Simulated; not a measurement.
# Ni8Tm2Ge2, PBE: a self-consistent calculation at fixed positions

Program: an electronic-structure code (development build), plane waves with its own PAW datasets. The cell is a known structure type with other elements put in, then strained and with its atoms displaced. It was generated, and needn't be a real material.

## Input

Lengths are in Å, energies in eV and positions fractional. Keys for the starting density, mixing and convergence are left out.

```yaml
crystal:
  lattice:
    - [5.213093, 0.001183, 0.002658]
    - [-2.605522, 4.55948, 0.008898]
    - [0.003706, 0.016468, 7.279978]
  atoms:
    - { symbol: Ni, position: [0.349335, 0.684888, 0.016756] }
    - { symbol: Ni, position: [0.703774, 0.359811, 0.017978] }
    - { symbol: Tm, position: [0.962953, 0.978281, 0.016916] }
    - { symbol: Ni, position: [0.468816, 0.999341, 0.308313] }
    - { symbol: Ni, position: [0.494505, 0.539397, 0.298309] }
    - { symbol: Ni, position: [0.034308, 0.50643, 0.290368] }
    - { symbol: Ni, position: [0.005876, 0.488195, 0.726957] }
    - { symbol: Ni, position: [0.483218, 0.518958, 0.695723] }
    - { symbol: Ni, position: [0.431556, 0.944414, 0.73028] }
    - { symbol: Ge, position: [0.307246, 0.673179, 0.503033] }
    - { symbol: Ge, position: [0.688522, 0.374532, 0.488527] }
    - { symbol: Tm, position: [0.999349, 0.006414, 0.510439] }
kpoints:
  mp_grid: { grid: [4, 4, 3], shift: [0.0, 0.5, 0.5] }
magnetization:
  spin_polarized: false
scf:
  occupations: { method: fermi_dirac }
  lower_state_search: "off"
hamiltonian:
  pseudopotentials: { kind: paw }
  xc: pbe
basis:
  ecutwfc: 420
```

## Result

- Free energy: -81129.7719 eV per cell, -6760.8143 eV per atom (its zero depends on the PAW datasets)
- Energy extrapolated to zero smearing: -81129.2633 eV per cell
- Valence electrons: 218
- k-points at the start of the run: 24
- Spin: not polarised

Electrons near each atom are the smooth valence density's integral over a sphere (radii in Å: Ni 1.38, Tm 1.40, Ge 1.40). The spheres may overlap, only waves up to 11 Å⁻¹ are summed, and the values aren't ionic charges.

| Atom | Electrons |
|---|---|
| Ni 1 | 17.60 |
| Ni 2 | 17.37 |
| Tm 3 | 20.77 |
| Ni 4 | 18.22 |
| Ni 5 | 18.27 |
| Ni 6 | 18.45 |
| Ni 7 | 18.08 |
| Ni 8 | 18.15 |
| Ni 9 | 18.00 |
| Ge 10 | 15.18 |
| Ge 11 | 14.06 |
| Tm 12 | 20.99 |

Long-wave Fourier components of the smooth valence density, as its integral over the cell times exp(-iG·r), in electrons:

| h k l | d, Å | Re | Im |
|---|---|---|---|
| 0 0 1 | 7.280 | -17.8 | -4.10 |
| 0 1 0 | 4.560 | -24.1 | 16.9 |
| 1 0 0 | 4.527 | -15.0 | -9.19 |
| 1 -1 0 | 4.525 | -23.3 | 9.23 |
| 0 1 1 | 3.872 | 3.42 | 1.99 |
| 0 1 -1 | 3.857 | 7.09 | 0.02 |
| 1 0 1 | 3.850 | 8.65 | 11.9 |
| 1 -1 -1 | 3.845 | -0.24 | 1.43 |
| 1 -1 1 | 3.841 | -1.34 | 0.83 |
| 1 0 -1 | 3.839 | 1.38 | 7.69 |
| 0 0 2 | 3.640 | 8.50 | -2.88 |
| 0 1 2 | 2.851 | 30.4 | -1.66 |
| 1 0 2 | 2.841 | 30.8 | 11.4 |
| 0 1 -2 | 2.839 | 27.1 | -3.97 |

This state isn't known to be the ground state.
